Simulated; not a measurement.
# Y3Ag3Br3, r2SCAN: a self-consistent calculation at fixed positions

Program: an electronic-structure code (development build), plane waves with its own PAW datasets. The cell is a known structure type with other elements put in, then strained and with its atoms displaced. It was generated, and needn't be a real material.

## Input

Lengths are in Å, energies in eV and positions fractional. Keys for the starting density, mixing and convergence are left out.

```yaml
crystal:
  lattice:
    - [4.34415, 7.167027, -0.064369]
    - [-4.167063, 7.064786, 0.025707]
    - [-0.048654, -0.012057, 4.38468]
  atoms:
    - { symbol: "Y", position: [0.598362, 0.399576, 0.503661] }
    - { symbol: "Y", position: [0.403842, 0.007553, 0.5127] }
    - { symbol: "Y", position: [0.992747, 0.594864, 0.517477] }
    - { symbol: Ag, position: [0.333185, 0.308976, 0.971702] }
    - { symbol: Ag, position: [0.678547, 0.645301, 0.985627] }
    - { symbol: Ag, position: [0.984549, 0.021954, 0.527159] }
    - { symbol: Br, position: [0.266363, 0.750411, 0.992923] }
    - { symbol: Br, position: [0.747762, 0.995772, 0.014328] }
    - { symbol: Br, position: [0.98507, 0.252484, 0.016787] }
kpoints:
  mp_grid: { grid: [3, 3, 4], shift: [0.0, 0.0, 0.5] }
magnetization:
  spin_polarized: false
scf:
  occupations: { method: cold, width: 0.2393 }
  lower_state_search: "off"
hamiltonian:
  pseudopotentials: { kind: paw }
  xc: r2scan
basis:
  ecutwfc: 500
```

## Result

- Free energy: -42771.2759 eV per cell, -4752.3640 eV per atom (its zero depends on the PAW datasets)
- Energy extrapolated to zero smearing: -42771.2567 eV per cell
- Valence electrons: 111
- k-points at the start of the run: 18
- Spin: not polarised

Electrons near each atom are the smooth valence density's integral over a sphere (radii in Å: Y 1.40, Ag 1.40, Br 1.40). The spheres may overlap, only waves up to 11 Å⁻¹ are summed, and the values aren't ionic charges.

| Atom | Electrons |
|---|---|
| Y 1 | 8.59 |
| Y 2 | 8.60 |
| Y 3 | 8.58 |
| Ag 4 | 18.03 |
| Ag 5 | 18.03 |
| Ag 6 | 17.98 |
| Br 7 | 6.02 |
| Br 8 | 6.03 |
| Br 9 | 6.05 |

Long-wave Fourier components of the smooth valence density, as its integral over the cell times exp(-iG·r), in electrons:

| h k l | d, Å | Re | Im |
|---|---|---|---|
| 1 0 0 | 7.382 | 0.39 | 3.45 |
| 0 1 0 | 7.225 | 0.27 | -5.45 |
| 1 1 0 | 7.114 | -1.69 | -3.29 |
| 0 0 1 | 4.384 | 7.91 | 7.65 |
| 1 -1 0 | 4.254 | 31.5 | -7.72 |
| 2 1 0 | 4.186 | 32.3 | 7.69 |
| 1 2 0 | 4.100 | 31.6 | -0.33 |
| 1 0 -1 | 3.805 | -21.6 | -1.07 |
| 0 1 1 | 3.774 | -19.3 | 0.89 |
| 1 1 -1 | 3.741 | -20.2 | -1.16 |
| 1 0 1 | 3.734 | -18.4 | -0.48 |
| 1 1 1 | 3.724 | -21.9 | -2.15 |
| 0 1 -1 | 3.722 | -20.9 | 0.60 |
| 2 0 0 | 3.691 | 4.47 | 5.95 |

This state isn't known to be the ground state.
